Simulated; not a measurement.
# Li4Cl4, a composed functional: a self-consistent calculation at fixed positions

Program: an electronic-structure code (development build), plane waves with its own PAW datasets. The cell is strained, with displaced atoms. It was generated, and needn't be a real material.

## Input

Lengths are in Å, energies in eV and positions fractional. Keys for the starting density, mixing and convergence are left out.

```yaml
crystal:
  lattice:
    - [-2.594435, -0.00903, 2.58721]
    - [2.582167, -5.178965, 2.593003]
    - [2.622187, 5.200924, 2.596902]
  atoms:
    - { symbol: Li, position: [0.925689, 0.973759, 0.005201] }
    - { symbol: Li, position: [0.030974, 0.495906, 0.507353] }
    - { symbol: Li, position: [0.452889, 0.007965, 0.460565] }
    - { symbol: Li, position: [0.488361, 0.542593, 0.033924] }
    - { symbol: Cl, position: [0.983064, 0.261511, 0.782907] }
    - { symbol: Cl, position: [0.994491, 0.754875, 0.250779] }
    - { symbol: Cl, position: [0.492382, 0.294693, 0.263983] }
    - { symbol: Cl, position: [0.566976, 0.73311, 0.751716] }
kpoints:
  mp_grid: { grid: [5, 3, 3], shift: [0.5, 0.5, 0.5] }
magnetization:
  spin_polarized: false
scf:
  occupations: { method: gaussian, width: 0.1103 }
  lower_state_search: "off"
hamiltonian:
  pseudopotentials: { kind: paw }
  xc:
    exchange: { pbe: { weight: 1.0, kappa: 0.495, mu: 0.2673 } }
    correlation: pbe
basis:
  ecutwfc: 420
```

## Result

- Free energy: -5168.4842 eV per cell, -646.0605 eV per atom (its zero depends on the PAW datasets)
- Energy extrapolated to zero smearing: -5168.4842 eV per cell
- Valence electrons: 40
- k-points at the start of the run: 23
- Spin: not polarised

Electrons near each atom are the smooth valence density's integral over a sphere (radii in Å: Li 1.40, Cl 1.28). The spheres may overlap, only waves up to 11 Å⁻¹ are summed, and the values aren't ionic charges.

| Atom | Electrons |
|---|---|
| Li 1 | 2.74 |
| Li 2 | 2.72 |
| Li 3 | 2.56 |
| Li 4 | 2.78 |
| Cl 5 | 6.21 |
| Cl 6 | 6.28 |
| Cl 7 | 6.25 |
| Cl 8 | 6.26 |

Long-wave Fourier components of the smooth valence density, as its integral over the cell times exp(-iG·r), in electrons:

| h k l | d, Å | Re | Im |
|---|---|---|---|
| 0 0 1 | 6.015 | 0.79 | -1.07 |
| 0 1 0 | 5.981 | -2.53 | 1.00 |
| 0 1 -1 | 5.190 | -0.03 | 0.40 |
| 0 1 1 | 3.675 | 0.40 | 0.60 |
| 1 0 0 | 3.664 | 0.22 | 2.06 |
| 0 1 -2 | 3.138 | -0.81 | -1.27 |
| 1 0 -1 | 3.136 | 2.89 | 0.65 |
| 1 1 0 | 3.125 | -0.50 | 0.70 |
| 1 -1 0 | 3.124 | 2.69 | 0.60 |
| 0 2 -1 | 3.123 | -3.11 | 0.83 |
| 1 0 1 | 3.122 | -1.37 | 2.80 |
| 0 0 2 | 3.008 | -7.00 | 2.03 |
| 1 1 -1 | 3.000 | -7.02 | 1.68 |
| 0 2 0 | 2.991 | -6.56 | 1.48 |

This state isn't known to be the ground state.
